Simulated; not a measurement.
# IHgCl6Cs2, r2SCAN with spin-orbit coupling: a self-consistent calculation at fixed positions

Program: an electronic-structure code (development build), plane waves with its own PAW datasets. The cell is a known structure type with other elements put in, at an estimated volume. It was generated, and needn't be a real material.

## Input

Lengths are in Å, energies in eV and positions fractional. Keys for the starting density, mixing and convergence are left out.

```yaml
crystal:
  lattice:
    - [0.0, 7.58934, 0.0]
    - [7.58934, 0.0, 0.0]
    - [3.79467, 3.79467, -5.552105]
  atoms:
    - { symbol: I, position: [0.0, 0.0, 0.0] }
    - { symbol: Hg, position: [0.5, 0.5, 0.0] }
    - { symbol: Cl, position: [0.288, 0.288, 0.424] }
    - { symbol: Cl, position: [0.712, 0.712, 0.576] }
    - { symbol: Cs, position: [0.75, 0.25, 0.5] }
    - { symbol: Cs, position: [0.25, 0.75, 0.5] }
    - { symbol: Cl, position: [0.218, 0.218, 0.0] }
    - { symbol: Cl, position: [0.218, 0.782, 0.0] }
    - { symbol: Cl, position: [0.782, 0.782, 0.0] }
    - { symbol: Cl, position: [0.782, 0.218, 0.0] }
kpoints:
  mp_grid: { grid: [3, 3, 3], shift: [0.0, 0.0, 0.5] }
magnetization:
  noncollinear: true
  spin_orbit: true
scf:
  occupations: { method: cold, width: 0.0301 }
hamiltonian:
  pseudopotentials: { kind: paw_fr }
  xc: r2scan
basis:
  ecutwfc: 500
```

## Result

- Free energy: -39173.5427 eV per cell, -3917.3543 eV per atom (its zero depends on the PAW datasets)
- Energy extrapolated to zero smearing: -39173.5424 eV per cell
- Valence electrons: 97
- k-points at the start of the run: 6
- Spin: spinor wavefunctions, with every site's spin moment under 0.01 μB

Electrons near each atom are the smooth valence density's integral over a sphere (radii in Å: I 1.40, Hg 1.40, Cl 1.28, Cs 1.40). The spheres may overlap, only waves up to 11 Å⁻¹ are summed, and the values aren't ionic charges.

| Atom | Electrons |
|---|---|
| I 1 | 15.33 |
| Hg 2 | 18.65 |
| Cl 3 | 6.26 |
| Cl 4 | 6.26 |
| Cs 5 | 6.67 |
| Cs 6 | 6.67 |
| Cl 7 | 6.31 |
| Cl 8 | 6.31 |
| Cl 9 | 6.31 |
| Cl 10 | 6.31 |

Long-wave Fourier components of the smooth valence density, as its integral over the cell times exp(-iG·r), in electrons:

| h k l | d, Å | Re | Im |
|---|---|---|---|
| 0 1 0 | 6.266 | -1.11 | 0.00 |
| 0 1 1 | 6.266 | -1.11 | 0.00 |
| 1 0 0 | 6.266 | -1.11 | 0.00 |
| 1 0 1 | 6.266 | -1.11 | 0.00 |
| 0 0 1 | 5.552 | 31.5 | 0.00 |
| 1 1 1 | 5.367 | 31.2 | 0.00 |
| 1 -1 0 | 5.367 | 31.2 | 0.00 |
| 1 1 0 | 3.859 | 28.0 | 0.00 |
| 1 1 2 | 3.859 | 28.0 | 0.00 |
| 1 -1 1 | 3.859 | 28.0 | 0.00 |
| 1 -1 -1 | 3.859 | 28.0 | 0.00 |
| 0 2 1 | 3.795 | 27.5 | 0.00 |
| 2 0 1 | 3.795 | 27.5 | 0.00 |
| 0 1 2 | 3.327 | 5.76 | 0.00 |

This state isn't known to be the ground state.
